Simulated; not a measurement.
# PRb, HSE06: a self-consistent calculation at fixed positions

Program: an electronic-structure code (development build), plane waves with its own PAW datasets. The cell is a known structure type with other elements put in, at an estimated volume. It was generated, and needn't be a real material.

## Input

Lengths are in Å, energies in eV and positions fractional. Keys for the starting density, mixing and convergence are left out.

```yaml
crystal:
  lattice:
    - [0.0, 3.180578, 3.180578]
    - [3.180578, 0.0, 3.180578]
    - [3.180578, 3.180578, 0.0]
  atoms:
    - { symbol: P, position: [0.5, 0.5, 0.5] }
    - { symbol: Rb, position: [0.0, 0.0, 0.0] }
kpoints:
  mp_grid: { grid: [3, 3, 3], shift: [0, 0, 0] }
magnetization:
  spin_polarized: false
scf:
  occupations: { method: methfessel_paxton, width: 0.0117 }
hamiltonian:
  pseudopotentials: { kind: paw }
  xc: hse06
basis:
  ecutwfc: 420
```

## Result

The hybrid ran on the mesh above. Its free energy and density were then corrected to a 5×5×5 mesh, by adding the change that a PBE run showed between the two meshes.

- Free energy: -4023.4541 eV per cell, -2011.7270 eV per atom (its zero depends on the PAW datasets)
- Valence electrons: 14
- k-points at the start of the run: 4
- Spin: not polarised

Electrons near each atom are the smooth valence density's integral over a sphere (radii in Å: P 1.39, Rb 1.40). The spheres may overlap, only waves up to 11 Å⁻¹ are summed, and the values aren't ionic charges.

| Atom | Electrons |
|---|---|
| P 1 | 4.02 |
| Rb 2 | 7.53 |

Long-wave Fourier components of the smooth valence density, as its integral over the cell times exp(-iG·r), in electrons:

| h k l | d, Å | Re | Im |
|---|---|---|---|
| 0 1 0 | 3.673 | 2.70 | 0.00 |
| 1 0 0 | 3.673 | 2.70 | 0.00 |
| 0 0 1 | 3.673 | 2.70 | 0.00 |
| 1 1 1 | 3.673 | 2.70 | 0.00 |
| 0 1 1 | 3.181 | 6.41 | 0.00 |
| 1 0 1 | 3.181 | 6.41 | 0.00 |
| 1 1 0 | 3.181 | 6.41 | 0.00 |
| 0 1 -1 | 2.249 | 3.14 | 0.00 |
| 1 0 -1 | 2.249 | 3.14 | 0.00 |
| 1 -1 0 | 2.249 | 3.14 | 0.00 |
| 1 1 2 | 2.249 | 3.14 | 0.00 |
| 1 2 1 | 2.249 | 3.14 | 0.00 |
| 2 1 1 | 2.249 | 3.14 | 0.00 |
| 1 -1 1 | 1.918 | 1.42 | 0.00 |

A later search on this cell and these settings reached a state 27 meV per atom lower, so the state above isn't the ground state.
